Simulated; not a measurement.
# Ge4Co4Tb4, PBE: a self-consistent calculation at fixed positions

Program: an electronic-structure code (development build), plane waves with its own PAW datasets. The cell is a slab in vacuum. It was generated, and needn't be a real material.

## Input

Lengths are in Å, energies in eV and positions fractional. Keys for the starting density, mixing and convergence are left out.

```yaml
crystal:
  lattice:
    - [8.263387, 0.0, 0.0]
    - [0.099402, -6.766831, 0.0]
    - [0.0, 0.0, 10.917564]
  atoms:
    - { symbol: Ge, position: [0.532707, 0.759874, 0.186759] }
    - { symbol: Ge, position: [0.029042, 0.737156, 0.18767] }
    - { symbol: Ge, position: [0.352717, 0.255077, 0.268933] }
    - { symbol: Ge, position: [0.848034, 0.241014, 0.265733] }
    - { symbol: Co, position: [0.57774, 0.134903, 0.165855] }
    - { symbol: Co, position: [0.071874, 0.355258, 0.166566] }
    - { symbol: Co, position: [0.294636, 0.640706, 0.286651] }
    - { symbol: Co, position: [0.801076, 0.85273, 0.290307] }
    - { symbol: Tb, position: [0.857275, 0.015885, 0.037921] }
    - { symbol: Tb, position: [0.357069, 0.483999, 0.041199] }
    - { symbol: Tb, position: [0.751548, 0.517685, 0.084398] }
    - { symbol: Tb, position: [0.254757, 0.979021, 0.085376] }
kpoints:
  mp_grid: { grid: [2, 3, 1], shift: [0.0, 0.5, 0.0] }
magnetization:
  spin_polarized: false
scf:
  occupations: { method: fermi_dirac }
  lower_state_search: "off"
hamiltonian:
  pseudopotentials: { kind: paw }
  xc: pbe
basis:
  ecutwfc: 420
```

## Result

- Free energy: -77433.8830 eV per cell, -6452.8236 eV per atom (its zero depends on the PAW datasets)
- Energy extrapolated to zero smearing: -77432.0923 eV per cell
- Valence electrons: 200
- k-points at the start of the run: 4
- Spin: not polarised

Electrons near each atom are the smooth valence density's integral over a sphere (radii in Å: Ge 1.40, Co 1.39, Tb 1.40). The spheres may overlap, only waves up to 11 Å⁻¹ are summed, and the values aren't ionic charges.

| Atom | Electrons |
|---|---|
| Ge 1 | 13.11 |
| Ge 2 | 13.12 |
| Ge 3 | 12.88 |
| Ge 4 | 12.91 |
| Co 5 | 16.57 |
| Co 6 | 16.55 |
| Co 7 | 16.35 |
| Co 8 | 16.36 |
| Tb 9 | 16.92 |
| Tb 10 | 16.92 |
| Tb 11 | 16.97 |
| Tb 12 | 16.96 |

Long-wave Fourier components of the smooth valence density, as its integral over the cell times exp(-iG·r), in electrons:

| h k l | d, Å | Re | Im |
|---|---|---|---|
| 0 0 1 | 10.918 | 82.3 | -140 |
| 1 0 0 | 8.262 | 0.31 | 0.86 |
| 0 1 0 | 6.767 | 0.27 | 1.06 |
| 1 0 1 | 6.588 | 0.07 | 0.17 |
| 1 0 -1 | 6.588 | -0.58 | 0.67 |
| 0 1 1 | 5.752 | 2.65 | -5.24 |
| 0 1 -1 | 5.752 | -2.22 | -5.43 |
| 0 0 2 | 5.459 | -40.5 | -68.4 |
| 1 1 0 | 5.273 | 5.97 | 21.4 |
| 1 -1 0 | 5.198 | 5.65 | 21.1 |
| 1 1 1 | 4.748 | 24.1 | 2.27 |
| 1 1 -1 | 4.748 | -8.72 | -9.32 |
| 1 -1 1 | 4.693 | 22.3 | 3.95 |
| 1 -1 -1 | 4.693 | -9.70 | -7.82 |

This state isn't known to be the ground state.
